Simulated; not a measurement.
# Cr2Cl4, HSE06: a self-consistent calculation at fixed positions

Program: an electronic-structure code (development build), plane waves with its own PAW datasets. The cell matches entry 2310476 of the Crystallography Open Database, at 1.016 times its volume per atom.

## Input

Lengths are in Å, energies in eV and positions fractional. Keys for the starting density, mixing and convergence are left out.

```yaml
crystal:
  lattice:
    - [6.65644134, 0.0, 0.0]
    - [0.0, 5.98888704, 0.0]
    - [0.0, 0.0, 3.49862798]
  atoms:
    - { symbol: Cr, position: [0.0, 0.0, 0.0], spin: 3.0 }
    - { symbol: Cr, position: [0.5, 0.5, 0.5], spin: 3.0 }
    - { symbol: Cl, position: [0.359, 0.27, 0.0], spin: 0.0 }
    - { symbol: Cl, position: [0.641, 0.73, 0.0], spin: 0.0 }
    - { symbol: Cl, position: [0.859, 0.23, 0.5], spin: 0.0 }
    - { symbol: Cl, position: [0.141, 0.77, 0.5], spin: 0.0 }
kpoints:
  mp_grid: { grid: [2, 2, 3], shift: [0, 0, 0] }
magnetization:
  spin_polarized: true
scf:
  occupations: { method: fermi_dirac, width: 0.0247 }
  lower_state_search: full
hamiltonian:
  pseudopotentials: { kind: paw }
  xc: hse06
basis:
  ecutwfc: 420
```

## Result

The hybrid ran on the mesh above. Its free energy and density were then corrected to a 3×3×5 mesh, by adding the change that a PBE run showed between the two meshes.

- Free energy: -11082.3865 eV per cell, -1847.0644 eV per atom (its zero depends on the PAW datasets)
- Valence electrons: 56
- Spin: collinear
- Total spin moment of the cell: about 0.0 μB

Electrons near each atom are the smooth valence density's integral over a sphere (radii in Å: Cr 1.40, Cl 1.28). The spheres may overlap, only waves up to 11 Å⁻¹ are summed, and the values aren't ionic charges. The spin moments are the program's own, from other spheres that don't overlap.

| Atom | Electrons | Spin moment, μB |
|---|---|---|
| Cr 1 | 12.97 | -3.47 |
| Cr 2 | 12.97 | 3.47 |
| Cl 3 | 6.29 | -0.03 |
| Cl 4 | 6.29 | -0.03 |
| Cl 5 | 6.29 | 0.03 |
| Cl 6 | 6.29 | 0.03 |

Long-wave Fourier components of the smooth valence density, as its integral over the cell times exp(-iG·r), in electrons:

| h k l | d, Å | Re | Im |
|---|---|---|---|
| 1 1 0 | 4.452 | 24.1 | 0.00 |
| 1 -1 0 | 4.452 | 24.1 | 0.00 |
| 2 0 0 | 3.328 | 16.7 | 0.00 |
| 1 0 1 | 3.097 | 9.69 | 0.00 |
| 1 0 -1 | 3.097 | 9.69 | 0.00 |
| 0 1 1 | 3.021 | 16.9 | 0.00 |
| 0 1 -1 | 3.021 | 16.9 | 0.00 |
| 0 2 0 | 2.994 | 5.20 | 0.00 |
| 2 1 0 | 2.909 | 13.0 | 0.00 |
| 2 -1 0 | 2.909 | -13.0 | 0.00 |
| 1 1 1 | 2.751 | -9.46 | 0.00 |
| 1 1 -1 | 2.751 | -9.46 | 0.00 |
| 1 -1 1 | 2.751 | 9.46 | 0.00 |
| 1 -1 -1 | 2.751 | 9.46 | 0.00 |

This state isn't known to be the ground state.
